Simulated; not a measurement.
# PtO4, PBE: a self-consistent calculation at fixed positions

Program: an electronic-structure code (development build), plane waves with its own PAW datasets. The system is an isolated atom, molecule or cluster in a periodic box.

## Input

Lengths are in Å, energies in eV and positions fractional. Keys for the starting density, mixing and convergence are left out.

```yaml
crystal:
  lattice:
    - [10.460675, 0.0, 0.0]
    - [0.0, 10.460675, 0.0]
    - [0.0, 0.0, 10.460675]
  atoms:
    - { symbol: Pt, position: [0.5, 0.5, 0.5], spin: 0.4 }
    - { symbol: O, position: [0.601829159, 0.601829159, 0.601829159], spin: 0.4 }
    - { symbol: O, position: [0.601829159, 0.398170841, 0.398170841], spin: 0.4 }
    - { symbol: O, position: [0.398170841, 0.601829159, 0.398170841], spin: 0.4 }
    - { symbol: O, position: [0.398170841, 0.398170841, 0.601829159], spin: 0.4 }
kpoints:
  mp_grid: { grid: [1, 1, 1], shift: [0.0, 0.0, 0.0] }
magnetization:
  spin_polarized: true
scf:
  occupations: { method: fermi_dirac }
hamiltonian:
  pseudopotentials: { kind: paw }
  xc: pbe
basis:
  ecutwfc: 420
```

## Result

- Free energy: -14780.3179 eV per cell, -2956.0636 eV per atom (its zero depends on the PAW datasets)
- Energy extrapolated to zero smearing: -14780.2967 eV per cell
- Valence electrons: 42
- k-points at the start of the run: 1
- Spin: collinear
- Total spin moment of the cell: about 1.9 μB

Electrons near each atom are the smooth valence density's integral over a sphere (radii in Å: Pt 1.40, O 0.95). The spheres may overlap, only waves up to 11 Å⁻¹ are summed, and the values aren't ionic charges. The spin moments are the program's own, from other spheres that don't overlap.

| Atom | Electrons | Spin moment, μB |
|---|---|---|
| Pt 1 | 17.69 | 0.37 |
| O 2 | 5.44 | 0.30 |
| O 3 | 5.44 | 0.30 |
| O 4 | 5.44 | 0.30 |
| O 5 | 5.44 | 0.30 |

Long-wave Fourier components of the smooth valence density, as its integral over the cell times exp(-iG·r), in electrons:

| h k l | d, Å | Re | Im |
|---|---|---|---|
| 0 0 1 | 10.461 | -35.7 | 0.00 |
| 0 1 0 | 10.461 | -35.7 | 0.00 |
| 1 0 0 | 10.461 | -35.7 | 0.00 |
| 0 1 1 | 7.397 | 30.7 | 0.00 |
| 0 1 -1 | 7.397 | 30.7 | 0.00 |
| 1 0 1 | 7.397 | 30.7 | 0.00 |
| 1 0 -1 | 7.397 | 30.7 | 0.00 |
| 1 1 0 | 7.397 | 30.7 | 0.00 |
| 1 -1 0 | 7.397 | 30.7 | 0.00 |
| 1 1 1 | 6.040 | -26.7 | -4.78 |
| 1 1 -1 | 6.040 | -26.7 | 4.78 |
| 1 -1 1 | 6.040 | -26.7 | 4.78 |
| 1 -1 -1 | 6.040 | -26.7 | -4.78 |
| 0 0 2 | 5.230 | 20.7 | 0.00 |

This state isn't known to be the ground state.
